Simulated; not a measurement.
# Na3SO4F, r2SCAN: a self-consistent calculation at fixed positions

Program: an electronic-structure code (development build), plane waves with its own PAW datasets. The cell is a known structure type with other elements put in, at an estimated volume, with no exact symmetry. It was generated, and needn't be a real material.

## Input

Lengths are in Å, energies in eV and positions fractional. Keys for the starting density, mixing and convergence are left out.

```yaml
crystal:
  lattice:
    - [5.07091071, 0.12888085, -0.041502]
    - [-0.03046744, 4.92783603, 0.11269661]
    - [-0.2049225, -0.05265742, 4.76669435]
  atoms:
    - { symbol: Na, position: [0.533677, 0.498265, 0.992966] }
    - { symbol: Na, position: [0.997771, 0.50552, 0.476183] }
    - { symbol: Na, position: [0.474117, 0.017193, 0.498078] }
    - { symbol: S, position: [0.493434, 0.500619, 0.527694] }
    - { symbol: O, position: [0.325291, 0.328085, 0.313359] }
    - { symbol: O, position: [0.666576, 0.667235, 0.332505] }
    - { symbol: O, position: [0.330102, 0.699871, 0.663934] }
    - { symbol: O, position: [0.656401, 0.323723, 0.668114] }
    - { symbol: F, position: [0.987702, 0.00779, 0.998615] }
kpoints:
  mp_grid: { grid: [4, 4, 4], shift: [0.5, 0.0, 0.0] }
magnetization:
  spin_polarized: false
scf:
  occupations: { method: fermi_dirac }
  lower_state_search: "off"
hamiltonian:
  pseudopotentials: { kind: paw }
  xc: r2scan
basis:
  ecutwfc: 500
```

## Result

- Free energy: -8453.6034 eV per cell, -939.2893 eV per atom (its zero depends on the PAW datasets)
- Energy extrapolated to zero smearing: -8453.6034 eV per cell
- Valence electrons: 64
- k-points at the start of the run: 32
- Spin: not polarised

Electrons near each atom are the smooth valence density's integral over a sphere (radii in Å: Na 1.40, S 1.32, O 0.95, F 0.96). The spheres may overlap, only waves up to 11 Å⁻¹ are summed, and the values aren't ionic charges.

| Atom | Electrons |
|---|---|
| Na 1 | 9.47 |
| Na 2 | 9.01 |
| Na 3 | 9.52 |
| S 4 | 10.65 |
| O 5 | 5.95 |
| O 6 | 5.99 |
| O 7 | 6.06 |
| O 8 | 6.26 |
| F 9 | 6.65 |

Long-wave Fourier components of the smooth valence density, as the integral over the cell of the density times exp(-iG·r), in electrons:

| h k l | d, Å | Re | Im |
|---|---|---|---|
| 1 0 0 | 5.065 | -15.8 | 0.45 |
| 0 1 0 | 4.928 | -14.5 | -0.69 |
| 0 0 1 | 4.765 | -15.1 | -0.69 |
| 1 1 0 | 3.567 | 6.25 | -1.88 |
| 1 0 -1 | 3.563 | 7.03 | 4.79 |
| 1 -1 0 | 3.498 | 6.07 | -3.45 |
| 0 1 1 | 3.448 | 5.28 | 0.77 |
| 0 1 -1 | 3.403 | 6.06 | -1.84 |
| 1 0 1 | 3.384 | 6.19 | 1.02 |
| 1 1 -1 | 2.893 | 20.4 | -14.0 |
| 1 -1 -1 | 2.882 | 20.6 | 12.1 |
| 1 1 1 | 2.820 | 20.8 | 13.0 |
| 1 -1 1 | 2.761 | 21.6 | -8.95 |
| 2 0 0 | 2.533 | 16.4 | -0.09 |

This state isn't known to be the ground state.
